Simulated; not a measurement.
# Ga4PrV2, r2SCAN: a self-consistent calculation at fixed positions

Program: an electronic-structure code (development build), plane waves with its own PAW datasets. The cell is a known structure type with other elements put in, then strained and with its atoms displaced. It was generated, and needn't be a real material.

## Input

Lengths are in Å, energies in eV and positions fractional. Keys for the starting density, mixing and convergence are left out.

```yaml
crystal:
  lattice:
    - [-0.036651, -0.099031, 5.099817]
    - [3.296638, -3.263375, 2.589127]
    - [3.267199, 3.197286, -2.635211]
  atoms:
    - { symbol: Ga, position: [0.249743, 0.033736, 0.659591] }
    - { symbol: Ga, position: [0.293269, 0.423312, 0.004652] }
    - { symbol: Ga, position: [0.735055, 0.006659, 0.430934] }
    - { symbol: Ga, position: [0.675342, 0.613147, 0.986175] }
    - { symbol: Pr, position: [0.987903, 0.021045, 0.004705] }
    - { symbol: V, position: [0.763193, 0.505007, 0.512688] }
    - { symbol: V, position: [0.306265, 0.468346, 0.497363] }
kpoints:
  mp_grid: { grid: [5, 4, 4], shift: [0.5, 0.5, 0.0] }
magnetization:
  spin_polarized: false
scf:
  occupations: { method: fermi_dirac }
  lower_state_search: standard
hamiltonian:
  pseudopotentials: { kind: paw }
  xc: r2scan
basis:
  ecutwfc: 500
```

## Result

- Free energy: -27943.9146 eV per cell, -3991.9878 eV per atom (its zero depends on the PAW datasets)
- Energy extrapolated to zero smearing: -27943.7414 eV per cell
- Valence electrons: 91
- k-points at the start of the run: 40
- Spin: not polarised

Electrons near each atom are the smooth valence density's integral over a sphere (radii in Å: Ga 1.40, Pr 1.40, V 1.40). The spheres may overlap, only waves up to 11 Å⁻¹ are summed, and the values aren't ionic charges.

| Atom | Electrons |
|---|---|
| Ga 1 | 12.63 |
| Ga 2 | 12.56 |
| Ga 3 | 12.58 |
| Ga 4 | 12.53 |
| Pr 5 | 10.73 |
| V 6 | 12.48 |
| V 7 | 12.42 |

Long-wave Fourier components of the smooth valence density, as its integral over the cell times exp(-iG·r), in electrons:

| h k l | d, Å | Re | Im |
|---|---|---|---|
| 0 1 0 | 4.614 | -8.65 | -3.67 |
| 0 0 1 | 4.519 | -6.38 | 5.68 |
| 1 1 -1 | 4.055 | -10.7 | -2.22 |
| 1 0 -1 | 4.054 | -7.18 | -4.58 |
| 1 1 0 | 3.997 | 0.94 | -0.23 |
| 1 0 0 | 3.902 | -3.30 | 0.39 |
| 0 1 1 | 3.281 | -4.77 | 6.72 |
| 0 1 -1 | 3.179 | -6.53 | 1.14 |
| 1 2 0 | 2.553 | 13.9 | -1.72 |
| 1 0 -2 | 2.549 | 9.85 | 10.3 |
| 2 1 -1 | 2.548 | 21.0 | 9.20 |
| 1 2 -1 | 2.542 | 8.06 | -3.35 |
| 1 -1 -1 | 2.542 | 2.49 | -0.52 |
| 1 1 -2 | 2.524 | 14.2 | 7.71 |

This state isn't known to be the ground state.
